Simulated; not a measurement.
# Cr4B2, a composed functional: a self-consistent calculation at fixed positions

Program: an electronic-structure code (development build), plane waves with its own PAW datasets. The cell matches entry 1009055 of the Crystallography Open Database, at 1.029 times its volume per atom.

## Input

Lengths are in Å, energies in eV and positions fractional. Keys for the starting density, mixing and convergence are left out.

```yaml
crystal:
  lattice:
    - [-2.61761558, 2.61761558, 2.17890624]
    - [2.61761558, -2.61761558, 2.17890624]
    - [2.61761558, 2.61761558, -2.17890624]
  atoms:
    - { symbol: Cr, position: [0.667, 0.167, 0.834] }
    - { symbol: Cr, position: [0.167, 0.333, 0.5] }
    - { symbol: Cr, position: [0.333, 0.833, 0.166] }
    - { symbol: Cr, position: [0.833, 0.667, 0.5] }
    - { symbol: B, position: [0.25, 0.25, 0.0] }
    - { symbol: B, position: [0.75, 0.75, 0.0] }
kpoints:
  mp_grid: { grid: [3, 3, 3], shift: [0, 0, 0] }
magnetization:
  spin_polarized: false
scf:
  occupations: { method: fermi_dirac }
hamiltonian:
  pseudopotentials: { kind: paw }
  xc:
    exchange: pbe
    correlation: pbe
    exx: { coeff: 0.491, omega: 0.132 }
basis:
  ecutwfc: 420
```

## Result

The hybrid ran on the mesh above. Its free energy and density were then corrected to a 5×5×5 mesh, by adding the change that a PBE run showed between the two meshes.

- Free energy: -13809.2747 eV per cell, -2301.5458 eV per atom (its zero depends on the PAW datasets)
- Valence electrons: 62
- k-points at the start of the run: 6
- Spin: not polarised

Electrons near each atom are the smooth valence density's integral over a sphere (radii in Å: Cr 1.40, B 1.15). The spheres may overlap, only waves up to 11 Å⁻¹ are summed, and the values aren't ionic charges.

| Atom | Electrons |
|---|---|
| Cr 1 | 13.95 |
| Cr 2 | 13.95 |
| Cr 3 | 13.95 |
| Cr 4 | 13.95 |
| B 5 | 3.14 |
| B 6 | 3.14 |

Long-wave Fourier components of the smooth valence density, as its integral over the cell times exp(-iG·r), in electrons:

| h k l | d, Å | Re | Im |
|---|---|---|---|
| 0 0 1 | 3.702 | -6.99 | 0.00 |
| 1 -1 0 | 3.702 | -6.99 | 0.00 |
| 1 -1 1 | 2.618 | -14.8 | 0.00 |
| 1 -1 -1 | 2.618 | -14.8 | 0.00 |
| 1 1 -1 | 2.179 | 26.9 | 0.00 |
| 0 1 1 | 2.062 | 20.0 | 0.00 |
| 0 1 -2 | 2.062 | -20.0 | 0.00 |
| 1 0 1 | 2.062 | -20.0 | 0.00 |
| 1 0 -2 | 2.062 | 20.0 | 0.00 |
| 1 -2 0 | 2.062 | -20.0 | 0.00 |
| 1 -2 1 | 2.062 | 20.0 | 0.00 |
| 2 -1 -1 | 2.062 | -20.0 | 0.00 |
| 2 -1 0 | 2.062 | 20.0 | 0.00 |
| 0 2 -1 | 1.878 | -6.77 | 0.00 |

This state isn't known to be the ground state.
